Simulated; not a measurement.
# Sc2Ca2Na2, BLYP: a self-consistent calculation at fixed positions

Program: an electronic-structure code (development build), plane waves with its own PAW datasets. The cell is a known structure type with other elements put in, at an estimated volume, with no exact symmetry. It was generated, and needn't be a real material.

## Input

Lengths are in Å, energies in eV and positions fractional. Keys for the starting density, mixing and convergence are left out.

```yaml
crystal:
  lattice:
    - [-0.02417435, 4.28654164, 0.06155661]
    - [4.22260459, -0.02417435, -0.00735828]
    - [2.11273296, 2.01810209, -8.15168381]
  atoms:
    - { symbol: Sc, position: [0.487068, 0.004506, 0.002639] }
    - { symbol: Sc, position: [0.990811, 0.448285, 0.011887] }
    - { symbol: Ca, position: [0.306368, 0.347162, 0.360627] }
    - { symbol: Ca, position: [0.668596, 0.63471, 0.65516] }
    - { symbol: Na, position: [0.120802, 0.15727, 0.74075] }
    - { symbol: Na, position: [0.893801, 0.876541, 0.260352] }
kpoints:
  mp_grid: { grid: [4, 5, 3], shift: [0.5, 0.0, 0.0] }
magnetization:
  spin_polarized: false
scf:
  occupations: { method: fermi_dirac }
hamiltonian:
  pseudopotentials: { kind: paw }
  xc: blyp
basis:
  ecutwfc: 420
```

## Result

- Free energy: -10904.0540 eV per cell, -1817.3423 eV per atom (its zero depends on the PAW datasets)
- Energy extrapolated to zero smearing: -10903.9054 eV per cell
- Valence electrons: 60
- k-points at the start of the run: 30
- Spin: not polarised

Electrons near each atom are the smooth valence density's integral over a sphere (radii in Å: Sc 1.40, Ca 1.40, Na 1.40). The spheres may overlap, only waves up to 11 Å⁻¹ are summed, and the values aren't ionic charges.

| Atom | Electrons |
|---|---|
| Sc 1 | 9.63 |
| Sc 2 | 9.64 |
| Ca 3 | 8.49 |
| Ca 4 | 8.50 |
| Na 5 | 8.59 |
| Na 6 | 8.60 |

Long-wave Fourier components of the smooth valence density, as its integral over the cell times exp(-iG·r), in electrons:

| h k l | d, Å | Re | Im |
|---|---|---|---|
| 0 0 1 | 8.176 | 8.24 | -0.38 |
| 1 0 0 | 4.174 | 5.39 | -1.18 |
| 1 0 1 | 4.117 | 2.39 | -1.30 |
| 0 1 1 | 4.091 | 7.44 | -3.56 |
| 0 0 2 | 4.088 | -2.85 | -0.95 |
| 0 1 0 | 4.085 | 1.18 | -4.28 |
| 1 0 -1 | 3.416 | 2.21 | 2.18 |
| 0 1 2 | 3.343 | 1.39 | -0.97 |
| 0 1 -1 | 3.333 | 1.46 | -0.32 |
| 1 0 2 | 3.324 | 0.49 | -0.59 |
| 1 -1 0 | 3.025 | 11.6 | 1.98 |
| 1 1 1 | 2.991 | 11.8 | -3.19 |
| 1 -1 -1 | 2.857 | -18.6 | -0.11 |
| 1 1 0 | 2.825 | -16.4 | -3.10 |

This state isn't known to be the ground state.
